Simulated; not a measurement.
# PbMn, r2SCAN0: a self-consistent calculation at fixed positions

Program: an electronic-structure code (development build), plane waves with its own PAW datasets. The cell is a known structure type with other elements put in, then strained and with its atoms displaced. It was generated, and needn't be a real material.

## Input

Lengths are in Å, energies in eV and positions fractional. Keys for the starting density, mixing and convergence are left out.

```yaml
crystal:
  lattice:
    - [3.628521, -0.013868, 0.037935]
    - [-0.013868, 3.567024, -0.121383]
    - [0.037935, -0.121383, 3.494169]
  atoms:
    - { symbol: Pb, position: [0.972254, 0.972686, 0.939829], spin: 0.0 }
    - { symbol: Mn, position: [0.522561, 0.474895, 0.486381], spin: 4.5 }
kpoints:
  mp_grid: { grid: [3, 3, 3], shift: [0, 0, 0] }
magnetization:
  spin_polarized: true
scf:
  occupations: { method: cold, width: 0.0374 }
hamiltonian:
  pseudopotentials: { kind: paw }
  xc: r2scan0
basis:
  ecutwfc: 500
```

## Result

The hybrid ran on the mesh above. Its free energy and density were then corrected to a 5×5×5 mesh, by adding the change that an r2SCAN run showed between the two meshes.

- Free energy: -15821.1176 eV per cell, -7910.5588 eV per atom (its zero depends on the PAW datasets)
- Valence electrons: 29
- k-points at the start of the run: 14
- Spin: collinear
- Total spin moment of the cell: about 4.2 μB

Electrons near each atom are the smooth valence density's integral over a sphere (radii in Å: Pb 1.40, Mn 1.40). The spheres may overlap, only waves up to 11 Å⁻¹ are summed, and the values aren't ionic charges. The spin moments are the program's own, from other spheres that don't overlap.

| Atom | Electrons | Spin moment, μB |
|---|---|---|
| Pb 1 | 12.15 | 0.02 |
| Mn 2 | 13.85 | 4.70 |

Long-wave Fourier components of the smooth valence density, as its integral over the cell times exp(-iG·r), in electrons:

| h k l | d, Å | Re | Im |
|---|---|---|---|
| 1 0 0 | 3.628 | -2.47 | 3.18 |
| 0 1 0 | 3.561 | -2.46 | -0.26 |
| 0 0 1 | 3.487 | -3.08 | 2.27 |
| 0 1 -1 | 2.582 | 15.5 | -0.60 |
| 1 -1 0 | 2.550 | 15.0 | -2.73 |
| 1 0 1 | 2.541 | 14.5 | 2.68 |
| 1 1 0 | 2.533 | 15.0 | 2.20 |
| 1 0 -1 | 2.488 | 14.7 | -3.26 |
| 0 1 1 | 2.410 | 13.5 | 5.09 |
| 1 -1 1 | 2.124 | -3.45 | 3.45 |
| 1 1 -1 | 2.083 | -3.31 | 0.41 |
| 1 1 1 | 2.017 | -4.40 | 2.06 |
| 1 -1 -1 | 1.998 | -3.10 | 1.29 |
| 2 0 0 | 1.814 | 9.89 | -0.72 |

This state isn't known to be the ground state.
